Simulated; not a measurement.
# GaMn3CNbF3, r2SCAN: a self-consistent calculation at fixed positions

Program: an electronic-structure code (development build), plane waves with its own PAW datasets. The cell is a stack of two films. It was generated, and needn't be a real material.

## Input

Lengths are in Å, energies in eV and positions fractional. Keys for the starting density, mixing and convergence are left out.

```yaml
crystal:
  lattice:
    - [3.944511, -0.057199, -0.090079]
    - [-0.057199, 3.922405, 0.015378]
    - [-0.206824, 0.035309, 8.907731]
  atoms:
    - { symbol: Ga, position: [0.162881, 0.784924, 0.325349] }
    - { symbol: Mn, position: [0.168076, 0.289024, 0.107682] }
    - { symbol: Mn, position: [0.666911, 0.787124, 0.112324] }
    - { symbol: Mn, position: [0.658755, 0.298704, 0.324482] }
    - { symbol: C, position: [0.682574, 0.297947, 0.109772] }
    - { symbol: Nb, position: [0.329096, 0.46713, 0.825095] }
    - { symbol: F, position: [0.334705, 0.462899, 0.605732] }
    - { symbol: F, position: [0.821361, 0.468604, 0.825799] }
    - { symbol: F, position: [0.330556, 0.944797, 0.826927] }
kpoints:
  mp_grid: { grid: [5, 5, 2], shift: [0.0, 0.0, 0.5] }
magnetization:
  spin_polarized: false
scf:
  occupations: { method: fermi_dirac }
  lower_state_search: "off"
hamiltonian:
  pseudopotentials: { kind: paw }
  xc: r2scan
basis:
  ecutwfc: 500
```

## Result

- Free energy: -22742.9033 eV per cell, -2526.9893 eV per atom (its zero depends on the PAW datasets)
- Energy extrapolated to zero smearing: -22742.7102 eV per cell
- Valence electrons: 96
- k-points at the start of the run: 25
- Spin: not polarised

Electrons near each atom are the smooth valence density's integral over a sphere (radii in Å: Ga 1.40, Mn 1.40, C 1.06, Nb 1.40, F 0.96). The spheres may overlap, only waves up to 11 Å⁻¹ are summed, and the values aren't ionic charges.

| Atom | Electrons |
|---|---|
| Ga 1 | 11.93 |
| Mn 2 | 14.90 |
| Mn 3 | 14.84 |
| Mn 4 | 14.45 |
| C 5 | 4.07 |
| Nb 6 | 11.88 |
| F 7 | 6.73 |
| F 8 | 6.84 |
| F 9 | 6.86 |

Long-wave Fourier components of the smooth valence density, as its integral over the cell times exp(-iG·r), in electrons:

| h k l | d, Å | Re | Im |
|---|---|---|---|
| 0 0 1 | 8.900 | 19.2 | -17.6 |
| 0 0 2 | 4.450 | -19.4 | 2.53 |
| 1 0 0 | 3.940 | -9.81 | -8.84 |
| 0 1 0 | 3.921 | -16.8 | -6.29 |
| 1 0 -1 | 3.666 | -12.1 | 5.80 |
| 0 1 1 | 3.598 | -0.34 | -10.0 |
| 0 1 -1 | 3.579 | 1.61 | 7.84 |
| 1 0 1 | 3.543 | 12.0 | -1.44 |
| 1 0 -2 | 3.020 | 0.54 | 0.88 |
| 0 0 3 | 2.967 | -6.68 | -14.2 |
| 0 1 2 | 2.952 | 1.00 | -0.51 |
| 0 1 -2 | 2.932 | 5.06 | 0.07 |
| 1 0 2 | 2.885 | 3.47 | 1.39 |
| 1 -1 0 | 2.820 | 0.90 | -0.48 |

This state isn't known to be the ground state.
